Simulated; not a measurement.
# Au4Pb2P4, PBE: a self-consistent calculation at fixed positions

Program: an electronic-structure code (development build), plane waves with its own PAW datasets. The cell is strained, with displaced atoms. It was generated, and needn't be a real material.

## Input

Lengths are in Å, energies in eV and positions fractional. Keys for the starting density, mixing and convergence are left out.

```yaml
crystal:
  lattice:
    - [3.180819, 0.082313, 0.138281]
    - [1.445801, -6.045832, -0.036946]
    - [-0.479327, -0.209316, -11.219889]
  atoms:
    - { symbol: Au, position: [0.171633, 0.58617, 0.73909] }
    - { symbol: Au, position: [0.72262, 0.447411, 0.244314] }
    - { symbol: Au, position: [0.998888, 0.98977, 0.004056] }
    - { symbol: Au, position: [0.94234, 0.032411, 0.485374] }
    - { symbol: Pb, position: [0.506124, 0.043992, 0.740226] }
    - { symbol: Pb, position: [0.505704, 0.959033, 0.260736] }
    - { symbol: P, position: [0.215061, 0.590444, 0.972364] }
    - { symbol: P, position: [0.783786, 0.408682, 0.464582] }
    - { symbol: P, position: [0.765177, 0.396127, 0.04889] }
    - { symbol: P, position: [0.174057, 0.612678, 0.53857] }
kpoints:
  mp_grid: { grid: [6, 3, 2], shift: [0.0, 0.0, 0.5] }
magnetization:
  spin_polarized: false
scf:
  occupations: { method: methfessel_paxton, width: 0.0535 }
  lower_state_search: "off"
hamiltonian:
  pseudopotentials: { kind: paw }
  xc: pbe
basis:
  ecutwfc: 420
```

## Result

- Free energy: -79432.8746 eV per cell, -7943.2875 eV per atom (its zero depends on the PAW datasets)
- Energy extrapolated to zero smearing: -79432.8750 eV per cell
- Valence electrons: 124
- k-points at the start of the run: 18
- Spin: not polarised

Electrons near each atom are the smooth valence density's integral over a sphere (radii in Å: Au 1.40, Pb 1.40, P 1.39). The spheres may overlap, only waves up to 11 Å⁻¹ are summed, and the values aren't ionic charges.

| Atom | Electrons |
|---|---|
| Au 1 | 17.90 |
| Au 2 | 17.97 |
| Au 3 | 17.78 |
| Au 4 | 17.92 |
| Pb 5 | 11.93 |
| Pb 6 | 11.97 |
| P 7 | 4.90 |
| P 8 | 5.02 |
| P 9 | 5.15 |
| P 10 | 5.00 |

Long-wave Fourier components of the smooth valence density, as its integral over the cell times exp(-iG·r), in electrons:

| h k l | d, Å | Re | Im |
|---|---|---|---|
| 0 0 1 | 11.184 | -2.26 | -2.68 |
| 0 1 0 | 6.079 | 13.0 | 0.82 |
| 0 0 2 | 5.592 | -9.55 | -2.11 |
| 0 1 1 | 5.416 | -10.6 | 2.89 |
| 0 1 -1 | 5.269 | 9.11 | 3.11 |
| 0 1 2 | 4.184 | 28.5 | 0.92 |
| 0 1 -2 | 4.050 | 27.0 | -9.27 |
| 0 0 3 | 3.728 | 5.13 | -5.24 |
| 0 1 3 | 3.225 | 5.31 | -0.01 |
| 0 1 -3 | 3.132 | 0.03 | 9.88 |
| 1 0 0 | 3.103 | 13.4 | 6.36 |
| 1 0 -1 | 3.063 | -23.5 | -9.66 |
| 0 2 0 | 3.039 | 52.9 | -6.66 |
| 1 1 0 | 3.032 | 17.8 | 5.04 |

This state isn't known to be the ground state.
